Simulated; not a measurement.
# Cl8Ag2Au2, a composed functional: a self-consistent calculation at fixed positions

Program: an electronic-structure code (development build), plane waves with its own PAW datasets. The cell is strained, with displaced atoms. It was generated, and needn't be a real material.

## Input

Lengths are in Å, energies in eV and positions fractional. Keys for the starting density, mixing and convergence are left out.

```yaml
crystal:
  lattice:
    - [-0.048826, 4.125409, -0.046867]
    - [3.107207, -2.162227, 5.436251]
    - [10.66467, 2.004796, -5.721518]
  atoms:
    - { symbol: Cl, position: [0.287764, 0.105693, 0.143521] }
    - { symbol: Cl, position: [0.827017, 0.356631, 0.336236] }
    - { symbol: Cl, position: [0.680229, 0.849263, 0.853641] }
    - { symbol: Cl, position: [0.181126, 0.631195, 0.630817] }
    - { symbol: Cl, position: [0.233244, 0.337545, 0.914998] }
    - { symbol: Cl, position: [0.296043, 0.146439, 0.612567] }
    - { symbol: Cl, position: [0.775964, 0.678567, 0.0947] }
    - { symbol: Cl, position: [0.649024, 0.829555, 0.405405] }
    - { symbol: Ag, position: [0.73698, 0.241524, 0.757162] }
    - { symbol: Ag, position: [0.222606, 0.748439, 0.255162] }
    - { symbol: Au, position: [0.043303, 0.01463, 0.007777] }
    - { symbol: Au, position: [0.490115, 0.49248, 0.513118] }
kpoints:
  mp_grid: { grid: [5, 3, 2], shift: [0.0, 0.5, 0.5] }
magnetization:
  spin_polarized: false
scf:
  occupations: { method: fermi_dirac }
  lower_state_search: "off"
hamiltonian:
  pseudopotentials: { kind: paw }
  xc: { exchange: r2scan, correlation: pbe }
basis:
  ecutwfc: 500
```

## Result

- Free energy: -50203.9982 eV per cell, -4183.6665 eV per atom (its zero depends on the PAW datasets)
- Energy extrapolated to zero smearing: -50203.9723 eV per cell
- Valence electrons: 132
- k-points at the start of the run: 15
- Spin: not polarised

Electrons near each atom are the smooth valence density's integral over a sphere (radii in Å: Cl 1.28, Ag 1.40, Au 1.40). The spheres may overlap, only waves up to 11 Å⁻¹ are summed, and the values aren't ionic charges.

| Atom | Electrons |
|---|---|
| Cl 1 | 6.51 |
| Cl 2 | 6.13 |
| Cl 3 | 6.15 |
| Cl 4 | 6.32 |
| Cl 5 | 6.26 |
| Cl 6 | 6.18 |
| Cl 7 | 6.23 |
| Cl 8 | 6.16 |
| Ag 9 | 17.80 |
| Ag 10 | 17.83 |
| Au 11 | 18.11 |
| Au 12 | 17.76 |

Long-wave Fourier components of the smooth valence density, as its integral over the cell times exp(-iG·r), in electrons:

| h k l | d, Å | Re | Im |
|---|---|---|---|
| 0 0 1 | 12.108 | 1.15 | 0.10 |
| 0 1 0 | 6.224 | 1.87 | -0.64 |
| 0 0 2 | 6.054 | 1.03 | -2.96 |
| 0 1 1 | 5.599 | 62.8 | -3.55 |
| 0 1 -1 | 5.474 | 0.89 | -1.40 |
| 0 1 2 | 4.401 | -1.02 | -0.59 |
| 0 1 -2 | 4.281 | -1.51 | 0.17 |
| 0 0 3 | 4.036 | 1.79 | 3.44 |
| 1 -1 0 | 3.911 | 5.68 | -3.98 |
| 1 -1 1 | 3.889 | 1.50 | -2.05 |
| 1 0 1 | 3.830 | 7.16 | -7.25 |
| 1 0 0 | 3.829 | -0.91 | -5.46 |
| 1 -1 -1 | 3.574 | 17.3 | -5.11 |
| 1 -1 2 | 3.525 | 41.9 | -4.08 |

This state isn't known to be the ground state.
